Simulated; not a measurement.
# Al7As8, PBE: a self-consistent calculation at fixed positions

Program: an electronic-structure code (development build), plane waves with its own PAW datasets. The cell is a crystal's, with a point defect. It was generated, and needn't be a real material.

## Input

Lengths are in Å, energies in eV and positions fractional. Keys for the starting density, mixing and convergence are left out.

```yaml
crystal:
  lattice:
    - [0.0, 5.69866239, 5.69866239]
    - [5.69866239, 0.0, 5.69866239]
    - [5.69866239, 5.69866239, 0.0]
  atoms:
    - { symbol: Al, position: [0.0, 0.0, 0.5] }
    - { symbol: Al, position: [0.0, 0.5, 0.0] }
    - { symbol: Al, position: [0.0, 0.5, 0.5] }
    - { symbol: Al, position: [0.5, 0.0, 0.0] }
    - { symbol: Al, position: [0.5, 0.0, 0.5] }
    - { symbol: Al, position: [0.5, 0.5, 0.0] }
    - { symbol: Al, position: [0.5, 0.5, 0.5] }
    - { symbol: As, position: [0.12367726, 0.12367726, 0.12367726], spin: 0.5 }
    - { symbol: As, position: [0.12367726, 0.12367726, 0.628968219], spin: 0.5 }
    - { symbol: As, position: [0.12367726, 0.628968219, 0.12367726], spin: 0.5 }
    - { symbol: As, position: [0.125, 0.625, 0.625] }
    - { symbol: As, position: [0.628968219, 0.12367726, 0.12367726], spin: 0.5 }
    - { symbol: As, position: [0.625, 0.125, 0.625] }
    - { symbol: As, position: [0.625, 0.625, 0.125] }
    - { symbol: As, position: [0.625, 0.625, 0.625] }
kpoints:
  mp_grid: { grid: [3, 3, 3], shift: [0.0, 0.0, 0.0] }
magnetization:
  spin_polarized: true
scf:
  occupations: { method: fermi_dirac }
hamiltonian:
  pseudopotentials: { kind: paw }
  xc: pbe
basis:
  ecutwfc: 420
total_charge: -1
```

## Result

- Free energy: -42609.9263 eV per cell, -2840.6618 eV per atom (its zero depends on the PAW datasets)
- Energy extrapolated to zero smearing: -42609.8303 eV per cell
- Valence electrons: 142
- k-points at the start of the run: 4
- Spin: collinear, with every site's spin moment under 0.01 μB

Electrons near each atom are the smooth valence density's integral over a sphere (radii in Å: Al 1.40, As 1.40). The spheres may overlap, only waves up to 11 Å⁻¹ are summed, and the values aren't ionic charges.

| Atom | Electrons |
|---|---|
| Al 1 | 2.20 |
| Al 2 | 2.20 |
| Al 3 | 2.20 |
| Al 4 | 2.20 |
| Al 5 | 2.20 |
| Al 6 | 2.20 |
| Al 7 | 2.21 |
| As 8 | 14.11 |
| As 9 | 14.11 |
| As 10 | 14.11 |
| As 11 | 14.33 |
| As 12 | 14.11 |
| As 13 | 14.33 |
| As 14 | 14.33 |
| As 15 | 14.33 |

Long-wave Fourier components of the smooth valence density, as its integral over the cell times exp(-iG·r), in electrons:

| h k l | d, Å | Re | Im |
|---|---|---|---|
| 0 0 1 | 6.580 | -1.50 | 0.40 |
| 0 1 0 | 6.580 | -1.50 | 0.40 |
| 1 0 0 | 6.580 | -1.50 | 0.40 |
| 1 1 1 | 6.580 | -1.50 | -0.40 |
| 0 1 1 | 5.699 | -0.97 | 0.00 |
| 1 0 1 | 5.699 | -0.97 | 0.00 |
| 1 1 0 | 5.699 | -0.97 | 0.00 |
| 1 2 1 | 4.030 | -1.04 | 0.00 |
| 2 1 1 | 4.030 | -1.04 | 0.00 |
| 0 1 -1 | 4.030 | -1.04 | 0.00 |
| 1 0 -1 | 4.030 | -1.04 | 0.00 |
| 1 1 2 | 4.030 | -1.04 | 0.00 |
| 1 -1 0 | 4.030 | -1.04 | 0.00 |
| 0 1 2 | 3.436 | -0.56 | -0.01 |

This state isn't known to be the ground state.
